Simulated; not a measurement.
# HCu3, a composed functional: a self-consistent calculation at fixed positions

Program: an electronic-structure code (development build), plane waves with its own PAW datasets. The cell is a known structure type with other elements put in, at an estimated volume. It was generated, and needn't be a real material.

## Input

Lengths are in Å, energies in eV and positions fractional. Keys for the starting density, mixing and convergence are left out.

```yaml
crystal:
  lattice:
    - [2.39966563, 0.0, 0.0]
    - [0.0, 4.1933962, 0.0]
    - [0.0, 0.0, 3.86835772]
  atoms:
    - { symbol: H, position: [0.0, 0.0, 0.0] }
    - { symbol: Cu, position: [0.5, 0.5, 0.0] }
    - { symbol: Cu, position: [0.0, 0.65, 0.5] }
    - { symbol: Cu, position: [0.5, 0.17, 0.5] }
kpoints:
  mp_grid: { grid: [7, 4, 5], shift: [0.0, 0.5, 0.0] }
magnetization:
  spin_polarized: false
scf:
  occupations: { method: fermi_dirac }
  lower_state_search: "off"
hamiltonian:
  pseudopotentials: { kind: paw }
  xc:
    exchange: { pbe: { weight: 1.0, kappa: 0.497, mu: 0.1233 } }
    correlation: { pbe: { weight: 1.0, beta: 0.0773 } }
basis:
  ecutwfc: 420
```

## Result

- Free energy: -19750.9560 eV per cell, -4937.7390 eV per atom (its zero depends on the PAW datasets)
- Energy extrapolated to zero smearing: -19750.9301 eV per cell
- Valence electrons: 58
- k-points at the start of the run: 24
- Spin: not polarised

Electrons near each atom are the smooth valence density's integral over a sphere (radii in Å: H 0.66, Cu 1.40). The spheres may overlap, only waves up to 11 Å⁻¹ are summed, and the values aren't ionic charges.

| Atom | Electrons |
|---|---|
| H 1 | 0.48 |
| Cu 2 | 18.90 |
| Cu 3 | 19.13 |
| Cu 4 | 18.84 |

Long-wave Fourier components of the smooth valence density, as its integral over the cell times exp(-iG·r), in electrons:

| h k l | d, Å | Re | Im |
|---|---|---|---|
| 0 1 0 | 4.193 | -17.4 | -1.10 |
| 0 0 1 | 3.868 | -15.3 | 0.00 |
| 0 1 1 | 2.843 | -12.1 | 0.97 |
| 0 1 -1 | 2.843 | -12.1 | 0.97 |
| 1 0 0 | 2.400 | -12.4 | 0.00 |
| 0 2 0 | 2.097 | 2.21 | -21.0 |
| 1 1 0 | 2.083 | -0.44 | 19.7 |
| 1 -1 0 | 2.083 | -0.44 | -19.7 |
| 1 0 1 | 2.039 | -11.1 | 0.00 |
| 1 0 -1 | 2.039 | -11.1 | 0.00 |
| 0 0 2 | 1.934 | 33.4 | 0.00 |
| 0 2 1 | 1.843 | 19.8 | 19.0 |
| 0 2 -1 | 1.843 | 19.8 | 19.0 |
| 1 1 1 | 1.834 | 22.1 | -17.7 |

This state isn't known to be the ground state.
